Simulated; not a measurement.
# Os4As8, PBE: a self-consistent calculation at fixed positions

Program: an electronic-structure code (development build), plane waves with its own PAW datasets. The cell is disordered. It was generated, and needn't be a real material.

## Input

Lengths are in Å, energies in eV and positions fractional. Keys for the starting density, mixing and convergence are left out.

```yaml
crystal:
  lattice:
    - [6.466164, 1.244878, -1.089299]
    - [0.049133, 5.768297, 0.493411]
    - [0.312208, 0.98886, 5.667256]
  atoms:
    - { symbol: Os, position: [0.384987, 0.70225, 0.524547] }
    - { symbol: Os, position: [0.324052, 0.494025, 0.009629] }
    - { symbol: Os, position: [0.916481, 0.555408, 0.677775] }
    - { symbol: Os, position: [0.582403, 0.868267, 0.887025] }
    - { symbol: As, position: [0.016843, 0.220341, 0.345307] }
    - { symbol: As, position: [0.212189, 0.990739, 0.087617] }
    - { symbol: As, position: [0.940813, 0.997665, 0.755273] }
    - { symbol: As, position: [0.907635, 0.810136, 0.215925] }
    - { symbol: As, position: [0.746743, 0.248634, 0.997319] }
    - { symbol: As, position: [0.268857, 0.245349, 0.682315] }
    - { symbol: As, position: [0.508933, 0.127617, 0.394958] }
    - { symbol: As, position: [0.669638, 0.497572, 0.292883] }
kpoints:
  mp_grid: { grid: [3, 4, 3], shift: [0.5, 0.0, 0.5] }
magnetization:
  spin_polarized: false
scf:
  occupations: { method: fermi_dirac }
  lower_state_search: "off"
hamiltonian:
  pseudopotentials: { kind: paw }
  xc: pbe
basis:
  ecutwfc: 420
```

## Result

- Free energy: -84374.9796 eV per cell, -7031.2483 eV per atom (its zero depends on the PAW datasets)
- Energy extrapolated to zero smearing: -84374.8178 eV per cell
- Valence electrons: 184
- k-points at the start of the run: 19
- Spin: not polarised

Electrons near each atom are the smooth valence density's integral over a sphere (radii in Å: Os 1.40, As 1.40). The spheres may overlap, only waves up to 11 Å⁻¹ are summed, and the values aren't ionic charges.

| Atom | Electrons |
|---|---|
| Os 1 | 14.56 |
| Os 2 | 14.55 |
| Os 3 | 14.58 |
| Os 4 | 14.67 |
| As 5 | 14.23 |
| As 6 | 14.27 |
| As 7 | 14.21 |
| As 8 | 14.20 |
| As 9 | 14.26 |
| As 10 | 14.30 |
| As 11 | 14.13 |
| As 12 | 14.35 |

Long-wave Fourier components of the smooth valence density, as the integral over the cell of the density times exp(-iG·r), in electrons:

| h k l | d, Å | Re | Im |
|---|---|---|---|
| 1 0 0 | 6.511 | 1.73 | 2.60 |
| 0 0 1 | 5.524 | 5.23 | -3.74 |
| 0 1 0 | 5.476 | 8.94 | -8.67 |
| 1 1 0 | 4.697 | 3.32 | -8.46 |
| 0 1 1 | 4.565 | 5.32 | 4.23 |
| 1 0 -1 | 4.507 | -6.93 | 1.76 |
| 1 0 1 | 3.969 | 8.09 | 7.79 |
| 1 1 1 | 3.861 | 6.52 | -6.89 |
| 1 -1 0 | 3.820 | 13.4 | -0.38 |
| 1 -1 -1 | 3.626 | 22.3 | 4.79 |
| 0 1 -1 | 3.445 | 11.7 | 0.93 |
| 1 1 -1 | 3.350 | 21.9 | 23.2 |
| 2 0 0 | 3.256 | 2.35 | 19.3 |
| 2 1 0 | 3.094 | 2.91 | 2.83 |

This state isn't known to be the ground state.
